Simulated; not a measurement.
# Zn2O2Cd, LDA: a self-consistent calculation at fixed positions

Program: an electronic-structure code (development build), plane waves with its own PAW datasets. The cell is a crystal's, with a point defect. It was generated, and needn't be a real material.

## Input

Lengths are in Å, energies in eV and positions fractional. Keys for the starting density, mixing and convergence are left out.

```yaml
crystal:
  lattice:
    - [3.791048, -0.00167, 0.027339]
    - [-1.89697, 3.296051, 0.002468]
    - [0.043763, 0.029828, 6.041281]
  atoms:
    - { symbol: Zn, position: [0.249184, 0.611229, 0.99349] }
    - { symbol: Zn, position: [0.632533, 0.28893, 0.475151] }
    - { symbol: O, position: [0.259601, 0.587737, 0.381525] }
    - { symbol: O, position: [0.706432, 0.323627, 0.88326] }
    - { symbol: Cd, position: [0.024164, 0.033764, 0.759961] }
kpoints:
  mp_grid: { grid: [6, 6, 3], shift: [0.0, 0.0, 0.0] }
magnetization:
  spin_polarized: false
scf:
  occupations: { method: fermi_dirac, width: 0.0243 }
  lower_state_search: "off"
hamiltonian:
  pseudopotentials: { kind: paw }
  xc: lda
basis:
  ecutwfc: 420
```

## Result

- Free energy: -15717.0821 eV per cell, -3143.4164 eV per atom (its zero depends on the PAW datasets)
- Energy extrapolated to zero smearing: -15717.0809 eV per cell
- Valence electrons: 56
- k-points at the start of the run: 56
- Spin: not polarised

Electrons near each atom are the smooth valence density's integral over a sphere (radii in Å: Zn 1.40, O 0.95, Cd 1.40). The spheres may overlap, only waves up to 11 Å⁻¹ are summed, and the values aren't ionic charges.

| Atom | Electrons |
|---|---|
| Zn 1 | 11.48 |
| Zn 2 | 11.11 |
| O 3 | 5.42 |
| O 4 | 5.58 |
| Cd 5 | 19.00 |

Long-wave Fourier components of the smooth valence density, as its integral over the cell times exp(-iG·r), in electrons:

| h k l | d, Å | Re | Im |
|---|---|---|---|
| 0 0 1 | 6.041 | 1.23 | 16.5 |
| 0 1 0 | 3.295 | -1.05 | -7.61 |
| 1 -1 0 | 3.287 | -2.06 | 1.23 |
| 1 0 0 | 3.284 | 6.61 | -4.70 |
| 0 0 2 | 3.020 | 3.83 | 13.8 |
| 1 0 1 | 2.907 | 3.23 | 5.12 |
| 0 1 1 | 2.905 | 3.18 | 22.5 |
| 1 -1 1 | 2.897 | 1.58 | 20.8 |
| 0 1 -1 | 2.881 | -7.69 | -5.54 |
| 1 -1 -1 | 2.878 | -3.31 | -4.60 |
| 1 0 -1 | 2.865 | 8.00 | -21.1 |
| 1 0 2 | 2.243 | -15.6 | -1.60 |
| 0 1 2 | 2.237 | -14.3 | -4.05 |
| 1 -1 2 | 2.233 | -18.5 | -5.19 |

This state isn't known to be the ground state.
